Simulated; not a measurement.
# K4F10Sb2, PBE: a self-consistent calculation at fixed positions

Program: an electronic-structure code (development build), plane waves with its own PAW datasets. The cell matches entry 1535836 of the Crystallography Open Database, at 0.976 times its volume per atom.

## Input

Lengths are in Å, energies in eV and positions fractional. Keys for the starting density, mixing and convergence are left out.

```yaml
crystal:
  lattice:
    - [6.213356, 0.0, 0.0]
    - [3.106678, -6.79313, 0.0]
    - [0.0, 0.0, -6.457367]
  atoms:
    - { symbol: K, position: [0.7521, 0.4958, 0.75] }
    - { symbol: K, position: [0.2479, 0.5042, 0.25] }
    - { symbol: F, position: [0.3521, 0.7626, 0.9659] }
    - { symbol: F, position: [0.6479, 0.2374, 0.4659] }
    - { symbol: F, position: [0.1147, 0.2374, 0.0341] }
    - { symbol: F, position: [0.8853, 0.7626, 0.5341] }
    - { symbol: F, position: [0.6479, 0.2374, 0.0341] }
    - { symbol: F, position: [0.3521, 0.7626, 0.5341] }
    - { symbol: F, position: [0.8853, 0.7626, 0.9659] }
    - { symbol: F, position: [0.1147, 0.2374, 0.4659] }
    - { symbol: F, position: [0.2302, 0.5396, 0.75] }
    - { symbol: F, position: [0.7698, 0.4604, 0.25] }
    - { symbol: K, position: [0.5702, 0.8596, 0.25] }
    - { symbol: K, position: [0.4298, 0.1404, 0.75] }
    - { symbol: Sb, position: [0.0896, 0.8208, 0.75] }
    - { symbol: Sb, position: [0.9104, 0.1792, 0.25] }
kpoints:
  mp_grid: { grid: [3, 3, 3], shift: [0.0, 0.0, 0.0] }
magnetization:
  spin_polarized: false
scf:
  occupations: { method: fermi_dirac }
  lower_state_search: "off"
hamiltonian:
  pseudopotentials: { kind: paw }
  xc: pbe
basis:
  ecutwfc: 420
```

## Result

- Free energy: -27217.4588 eV per cell, -1701.0912 eV per atom (its zero depends on the PAW datasets)
- Energy extrapolated to zero smearing: -27217.4588 eV per cell
- Valence electrons: 136
- k-points at the start of the run: 8
- Spin: not polarised

Electrons near each atom are the smooth valence density's integral over a sphere (radii in Å: K 1.40, F 0.96, Sb 1.40). The spheres may overlap, only waves up to 11 Å⁻¹ are summed, and the values aren't ionic charges.

| Atom | Electrons |
|---|---|
| K 1 | 7.81 |
| K 2 | 7.81 |
| F 3 | 6.73 |
| F 4 | 6.73 |
| F 5 | 6.73 |
| F 6 | 6.73 |
| F 7 | 6.73 |
| F 8 | 6.73 |
| F 9 | 6.73 |
| F 10 | 6.73 |
| F 11 | 6.77 |
| F 12 | 6.77 |
| K 13 | 7.87 |
| K 14 | 7.87 |
| Sb 15 | 13.50 |
| Sb 16 | 13.50 |

Long-wave Fourier components of the smooth valence density, as its integral over the cell times exp(-iG·r), in electrons:

| h k l | d, Å | Re | Im |
|---|---|---|---|
| 0 1 0 | 6.793 | -3.17 | 0.00 |
| 1 0 0 | 5.651 | 13.6 | 0.00 |
| 1 1 0 | 5.651 | 13.6 | 0.00 |
| 0 1 1 | 4.680 | -23.8 | 0.00 |
| 0 1 -1 | 4.680 | 23.8 | 0.00 |
| 1 0 1 | 4.252 | 17.4 | 0.00 |
| 1 0 -1 | 4.252 | -17.4 | 0.00 |
| 1 1 1 | 4.252 | -17.4 | 0.00 |
| 1 1 -1 | 4.252 | 17.4 | 0.00 |
| 1 2 0 | 3.660 | -12.8 | 0.00 |
| 1 -1 0 | 3.660 | -12.8 | 0.00 |
| 0 2 0 | 3.397 | -38.5 | 0.00 |
| 0 0 2 | 3.229 | -9.83 | 0.00 |
| 1 2 1 | 3.184 | -29.4 | 0.00 |

This state isn't known to be the ground state.
